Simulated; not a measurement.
# PdMn2Si2, a composed functional: a self-consistent calculation at fixed positions

Program: an electronic-structure code (development build), plane waves with its own PAW datasets. The cell is a known structure type with other elements put in, then strained and with its atoms displaced. It was generated, and needn't be a real material.

## Input

Lengths are in Å, energies in eV and positions fractional. Keys for the starting density, mixing and convergence are left out.

```yaml
crystal:
  lattice:
    - [0.058465, 3.842804, -0.024619]
    - [3.779602, 0.058465, 0.005372]
    - [1.911957, 1.983061, -4.993537]
  atoms:
    - { symbol: Pd, position: [0.025611, 0.027879, 0.000144] }
    - { symbol: Mn, position: [0.708147, 0.225433, 0.523869] }
    - { symbol: Mn, position: [0.246168, 0.785075, 0.495832] }
    - { symbol: Si, position: [0.359135, 0.392064, 0.231008] }
    - { symbol: Si, position: [0.628354, 0.607239, 0.759471] }
kpoints:
  mp_grid: { grid: [5, 5, 4], shift: [0.5, 0.5, 0.5] }
magnetization:
  spin_polarized: false
scf:
  occupations: { method: fermi_dirac, width: 0.0189 }
  lower_state_search: "off"
hamiltonian:
  pseudopotentials: { kind: paw }
  xc:
    exchange: { pbe: { weight: 1.0, kappa: 0.565, mu: 0.1442 } }
    correlation: pbe
basis:
  ecutwfc: 420
```

## Result

- Free energy: -15895.7305 eV per cell, -3179.1461 eV per atom (its zero depends on the PAW datasets)
- Energy extrapolated to zero smearing: -15895.7249 eV per cell
- Valence electrons: 56
- k-points at the start of the run: 50
- Spin: not polarised

Electrons near each atom are the smooth valence density's integral over a sphere (radii in Å: Pd 1.40, Mn 1.40, Si 1.40). The spheres may overlap, only waves up to 11 Å⁻¹ are summed, and the values aren't ionic charges.

| Atom | Electrons |
|---|---|
| Pd 1 | 17.06 |
| Mn 2 | 14.96 |
| Mn 3 | 14.94 |
| Si 4 | 3.75 |
| Si 5 | 3.95 |

Long-wave Fourier components of the smooth valence density, as its integral over the cell times exp(-iG·r), in electrons:

| h k l | d, Å | Re | Im |
|---|---|---|---|
| 0 0 1 | 4.984 | -10.2 | 1.61 |
| 1 0 1 | 3.600 | 11.1 | -2.26 |
| 1 0 0 | 3.569 | 8.09 | -2.57 |
| 0 1 0 | 3.537 | 14.7 | -2.42 |
| 0 1 1 | 3.529 | 8.38 | -2.16 |
| 1 1 1 | 2.736 | -7.34 | -4.38 |
| 1 -1 0 | 2.653 | -6.94 | -3.19 |
| 1 0 2 | 2.529 | 11.6 | -1.55 |
| 0 1 -1 | 2.499 | 5.34 | -1.85 |
| 1 0 -1 | 2.497 | 14.2 | -0.80 |
| 0 0 2 | 2.492 | 26.6 | -2.31 |
| 0 1 2 | 2.491 | 10.6 | -1.70 |
| 1 1 2 | 2.405 | 26.5 | -3.35 |
| 1 1 0 | 2.391 | 25.4 | -1.26 |

This state isn't known to be the ground state.
